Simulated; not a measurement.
# Co4Lu2, r2SCAN: a self-consistent calculation at fixed positions

Program: an electronic-structure code (development build), plane waves with its own PAW datasets. The cell is a known structure type with other elements put in, then strained and with its atoms displaced. It was generated, and needn't be a real material.

## Input

Lengths are in Å, energies in eV and positions fractional. Keys for the starting density, mixing and convergence are left out.

```yaml
crystal:
  lattice:
    - [-0.001393, 3.791225, 3.620343]
    - [3.568624, 0.167038, 3.451912]
    - [3.600008, 3.654177, 0.135654]
  atoms:
    - { symbol: Co, position: [0.622486, 0.65585, 0.597389] }
    - { symbol: Co, position: [0.135089, 0.612424, 0.633366] }
    - { symbol: Co, position: [0.603815, 0.627235, 0.130106] }
    - { symbol: Co, position: [0.622747, 0.151607, 0.635091] }
    - { symbol: Lu, position: [0.97335, 0.017746, 0.015911] }
    - { symbol: Lu, position: [0.219953, 0.281437, 0.219313] }
kpoints:
  mp_grid: { grid: [4, 5, 5], shift: [0.0, 0.0, 0.0] }
magnetization:
  spin_polarized: false
scf:
  occupations: { method: fermi_dirac, width: 0.0378 }
  lower_state_search: "off"
hamiltonian:
  pseudopotentials: { kind: paw }
  xc: r2scan
basis:
  ecutwfc: 500
```

## Result

- Free energy: -50013.2156 eV per cell, -8335.5359 eV per atom (its zero depends on the PAW datasets)
- Energy extrapolated to zero smearing: -50013.1984 eV per cell
- Valence electrons: 118
- k-points at the start of the run: 51
- Spin: not polarised

Electrons near each atom are the smooth valence density's integral over a sphere (radii in Å: Co 1.39, Lu 1.40). The spheres may overlap, only waves up to 11 Å⁻¹ are summed, and the values aren't ionic charges.

| Atom | Electrons |
|---|---|
| Co 1 | 16.82 |
| Co 2 | 16.85 |
| Co 3 | 16.85 |
| Co 4 | 16.87 |
| Lu 5 | 23.06 |
| Lu 6 | 23.04 |

Long-wave Fourier components of the smooth valence density, as the integral over the cell of the density times exp(-iG·r), in electrons:

| h k l | d, Å | Re | Im |
|---|---|---|---|
| 1 0 0 | 4.231 | 1.00 | 1.64 |
| 1 1 1 | 4.226 | -5.38 | 0.42 |
| 0 0 1 | 4.016 | 2.64 | -2.33 |
| 0 1 0 | 3.969 | -4.70 | -1.92 |
| 1 0 1 | 3.629 | 3.46 | -5.70 |
| 0 1 1 | 3.585 | 3.43 | -4.28 |
| 1 1 0 | 3.459 | 1.01 | 1.35 |
| 2 1 1 | 2.618 | 29.8 | 8.93 |
| 1 1 2 | 2.562 | 29.4 | -3.33 |
| 1 -1 0 | 2.539 | 29.0 | 13.7 |
| 1 0 -1 | 2.501 | 29.8 | 1.30 |
| 1 2 1 | 2.477 | 31.0 | 5.21 |
| 0 1 -1 | 2.403 | 27.6 | -7.35 |
| 2 1 2 | 2.234 | 39.7 | -22.6 |

This state isn't known to be the ground state. Spin polarisation was switched off, and a magnetic state may lie much lower.
